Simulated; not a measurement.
# Sr4Ca4Au4, RPBE: a self-consistent calculation at fixed positions

Program: an electronic-structure code (development build), plane waves with its own PAW datasets. The cell is a known structure type with other elements put in, then strained and with its atoms displaced. It was generated, and needn't be a real material.

## Input

Lengths are in Å, energies in eV and positions fractional. Keys for the starting density, mixing and convergence are left out.

```yaml
crystal:
  lattice:
    - [7.76067, -0.046692, -0.041352]
    - [-0.029057, 4.81046, 0.001584]
    - [-0.047021, 0.002894, 8.659456]
  atoms:
    - { symbol: Sr, position: [0.145437, 0.275147, 0.07895] }
    - { symbol: Sr, position: [0.316901, 0.751474, 0.579078] }
    - { symbol: Sr, position: [0.672311, 0.249494, 0.445992] }
    - { symbol: Sr, position: [0.82743, 0.750742, 0.946804] }
    - { symbol: Ca, position: [0.020527, 0.271236, 0.695682] }
    - { symbol: Ca, position: [0.494822, 0.70662, 0.190661] }
    - { symbol: Ca, position: [0.503219, 0.291501, 0.813578] }
    - { symbol: Ca, position: [0.98683, 0.757463, 0.331021] }
    - { symbol: Au, position: [0.290733, 0.27189, 0.36782] }
    - { symbol: Au, position: [0.222932, 0.763651, 0.87772] }
    - { symbol: Au, position: [0.777419, 0.269294, 0.114045] }
    - { symbol: Au, position: [0.700349, 0.73608, 0.611335] }
kpoints:
  mp_grid: { grid: [3, 4, 2], shift: [0.0, 0.0, 0.0] }
magnetization:
  spin_polarized: false
scf:
  occupations: { method: fermi_dirac, width: 0.0258 }
  lower_state_search: "off"
hamiltonian:
  pseudopotentials: { kind: paw }
  xc: rpbe
basis:
  ecutwfc: 420
```

## Result

- Free energy: -74145.2183 eV per cell, -6178.7682 eV per atom (its zero depends on the PAW datasets)
- Energy extrapolated to zero smearing: -74145.2065 eV per cell
- Valence electrons: 156
- k-points at the start of the run: 14
- Spin: not polarised

Electrons near each atom are the smooth valence density's integral over a sphere (radii in Å: Sr 1.40, Ca 1.40, Au 1.40). The spheres may overlap, only waves up to 11 Å⁻¹ are summed, and the values aren't ionic charges.

| Atom | Electrons |
|---|---|
| Sr 1 | 8.26 |
| Sr 2 | 8.27 |
| Sr 3 | 8.26 |
| Sr 4 | 8.24 |
| Ca 5 | 8.41 |
| Ca 6 | 8.42 |
| Ca 7 | 8.42 |
| Ca 8 | 8.42 |
| Au 9 | 17.93 |
| Au 10 | 17.94 |
| Au 11 | 17.97 |
| Au 12 | 17.94 |

Long-wave Fourier components of the smooth valence density, as its integral over the cell times exp(-iG·r), in electrons:

| h k l | d, Å | Re | Im |
|---|---|---|---|
| 0 0 1 | 8.659 | -0.01 | -0.51 |
| 1 0 0 | 7.760 | -2.24 | -0.27 |
| 1 0 -1 | 5.810 | 10.2 | 1.00 |
| 1 0 1 | 5.748 | 13.6 | -0.71 |
| 0 1 0 | 4.810 | -9.74 | 0.27 |
| 0 0 2 | 4.330 | 1.48 | -0.59 |
| 0 1 1 | 4.206 | -25.4 | -0.12 |
| 0 1 -1 | 4.204 | 24.9 | -4.45 |
| 1 -1 0 | 4.111 | 2.78 | -0.13 |
| 1 1 0 | 4.066 | 3.70 | -2.50 |
| 2 0 0 | 3.880 | -36.3 | -3.03 |
| 1 0 -2 | 3.798 | -36.2 | 7.17 |
| 1 0 2 | 3.764 | 39.2 | 8.88 |
| 1 -1 -1 | 3.722 | -21.5 | 2.72 |

This state isn't known to be the ground state.
